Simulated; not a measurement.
# Ru4As4, PBEsol: a self-consistent calculation at fixed positions

Program: an electronic-structure code (development build), plane waves with its own PAW datasets. The cell is a known structure type with other elements put in, at an estimated volume. It was generated, and needn't be a real material.

## Input

Lengths are in Å, energies in eV and positions fractional. Keys for the starting density, mixing and convergence are left out.

```yaml
crystal:
  lattice:
    - [5.407872, 0.0, 0.0]
    - [0.0, 6.003119, 0.0]
    - [0.0, 0.0, 3.568927]
  atoms:
    - { symbol: Ru, position: [0.002, 0.2002, 0.25] }
    - { symbol: Ru, position: [0.998, 0.7998, 0.75] }
    - { symbol: Ru, position: [0.502, 0.2998, 0.25] }
    - { symbol: Ru, position: [0.498, 0.7002, 0.75] }
    - { symbol: As, position: [0.1996, 0.5867, 0.25] }
    - { symbol: As, position: [0.8004, 0.4133, 0.75] }
    - { symbol: As, position: [0.6996, 0.9133, 0.25] }
    - { symbol: As, position: [0.3004, 0.0867, 0.75] }
kpoints:
  mp_grid: { grid: [4, 3, 5], shift: [0.0, 0.5, 0.0] }
magnetization:
  spin_polarized: false
scf:
  occupations: { method: fermi_dirac, width: 0.0241 }
  lower_state_search: "off"
hamiltonian:
  pseudopotentials: { kind: paw }
  xc: pbesol
basis:
  ecutwfc: 420
```

## Result

- Free energy: -42519.9512 eV per cell, -5314.9939 eV per atom (its zero depends on the PAW datasets)
- Energy extrapolated to zero smearing: -42519.9437 eV per cell
- Valence electrons: 124
- k-points at the start of the run: 18
- Spin: not polarised

Electrons near each atom are the smooth valence density's integral over a sphere (radii in Å: Ru 1.40, As 1.40). The spheres may overlap, only waves up to 11 Å⁻¹ are summed, and the values aren't ionic charges.

| Atom | Electrons |
|---|---|
| Ru 1 | 15.60 |
| Ru 2 | 15.60 |
| Ru 3 | 15.60 |
| Ru 4 | 15.60 |
| As 5 | 14.62 |
| As 6 | 14.62 |
| As 7 | 14.62 |
| As 8 | 14.62 |

Long-wave Fourier components of the smooth valence density, as its integral over the cell times exp(-iG·r), in electrons:

| h k l | d, Å | Re | Im |
|---|---|---|---|
| 1 1 0 | 4.018 | 2.20 | 0.00 |
| 1 -1 0 | 4.018 | 2.20 | 0.00 |
| 0 1 1 | 3.068 | -16.5 | 0.00 |
| 0 1 -1 | 3.068 | 16.5 | 0.00 |
| 0 2 0 | 3.002 | -12.9 | 0.00 |
| 2 0 0 | 2.704 | 4.90 | 0.00 |
| 1 1 1 | 2.668 | 29.9 | 0.00 |
| 1 1 -1 | 2.668 | -29.9 | 0.00 |
| 1 -1 1 | 2.668 | 29.9 | 0.00 |
| 1 -1 -1 | 2.668 | -29.9 | 0.00 |
| 1 2 0 | 2.624 | -30.8 | 0.00 |
| 1 -2 0 | 2.624 | 30.8 | 0.00 |
| 2 1 0 | 2.465 | 9.96 | 0.00 |
| 2 -1 0 | 2.465 | -9.96 | 0.00 |

This state isn't known to be the ground state.
